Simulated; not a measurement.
# Cs2BiAgCl6, a composed functional: a self-consistent calculation at fixed positions

Program: an electronic-structure code (development build), plane waves with its own PAW datasets. The cell is a known structure type with other elements put in, then strained and with its atoms displaced. It was generated, and needn't be a real material.

## Input

Lengths are in Å, energies in eV and positions fractional. Keys for the starting density, mixing and convergence are left out.

```yaml
crystal:
  lattice:
    - [0.141828, 5.420478, 5.453322]
    - [5.340822, 0.084793, 5.510357]
    - [5.224915, 5.361607, 0.200699]
  atoms:
    - { symbol: Cs, position: [0.250539, 0.257125, 0.231973] }
    - { symbol: Cs, position: [0.76979, 0.721907, 0.768192] }
    - { symbol: Bi, position: [0.015457, 0.977125, 0.988373] }
    - { symbol: Ag, position: [0.508589, 0.492407, 0.49681] }
    - { symbol: Cl, position: [0.741122, 0.244963, 0.229133] }
    - { symbol: Cl, position: [0.219058, 0.752687, 0.267068] }
    - { symbol: Cl, position: [0.273854, 0.75213, 0.757116] }
    - { symbol: Cl, position: [0.746818, 0.217746, 0.785495] }
    - { symbol: Cl, position: [0.264115, 0.252497, 0.745605] }
    - { symbol: Cl, position: [0.745898, 0.811495, 0.227534] }
kpoints:
  mp_grid: { grid: [3, 3, 3], shift: [0.5, 0.0, 0.5] }
magnetization:
  spin_polarized: false
scf:
  occupations: { method: fermi_dirac }
  lower_state_search: "off"
hamiltonian:
  pseudopotentials: { kind: paw }
  xc: { exchange: pbe, correlation: lyp }
basis:
  ecutwfc: 420
```

## Result

- Free energy: -37797.5222 eV per cell, -3779.7522 eV per atom (its zero depends on the PAW datasets)
- Energy extrapolated to zero smearing: -37797.5222 eV per cell
- Valence electrons: 94
- k-points at the start of the run: 14
- Spin: not polarised

Electrons near each atom are the smooth valence density's integral over a sphere (radii in Å: Cs 1.40, Bi 1.40, Ag 1.40, Cl 1.28). The spheres may overlap, only waves up to 11 Å⁻¹ are summed, and the values aren't ionic charges.

| Atom | Electrons |
|---|---|
| Cs 1 | 6.67 |
| Cs 2 | 6.67 |
| Bi 3 | 12.90 |
| Ag 4 | 17.86 |
| Cl 5 | 6.25 |
| Cl 6 | 6.25 |
| Cl 7 | 6.32 |
| Cl 8 | 6.27 |
| Cl 9 | 6.23 |
| Cl 10 | 6.31 |

Long-wave Fourier components of the smooth valence density, as the integral over the cell of the density times exp(-iG·r), in electrons:

| h k l | d, Å | Re | Im |
|---|---|---|---|
| 1 1 1 | 6.298 | -1.73 | 0.95 |
| 0 1 0 | 6.168 | -2.46 | 0.37 |
| 1 0 0 | 6.076 | -4.79 | -0.14 |
| 0 0 1 | 5.989 | -0.82 | 0.54 |
| 1 1 0 | 5.375 | 27.5 | 4.89 |
| 1 0 1 | 5.347 | 27.4 | 1.14 |
| 0 1 1 | 5.207 | 26.8 | 0.09 |
| 2 1 1 | 3.842 | 23.5 | -0.95 |
| 1 2 1 | 3.834 | 24.4 | 8.12 |
| 0 1 -1 | 3.741 | 24.1 | 1.48 |
| 1 1 2 | 3.738 | 23.5 | 2.47 |
| 1 -1 0 | 3.723 | 22.5 | -2.95 |
| 1 0 -1 | 3.652 | 22.5 | 1.06 |
| 2 2 1 | 3.301 | -3.63 | 1.86 |

This state isn't known to be the ground state.
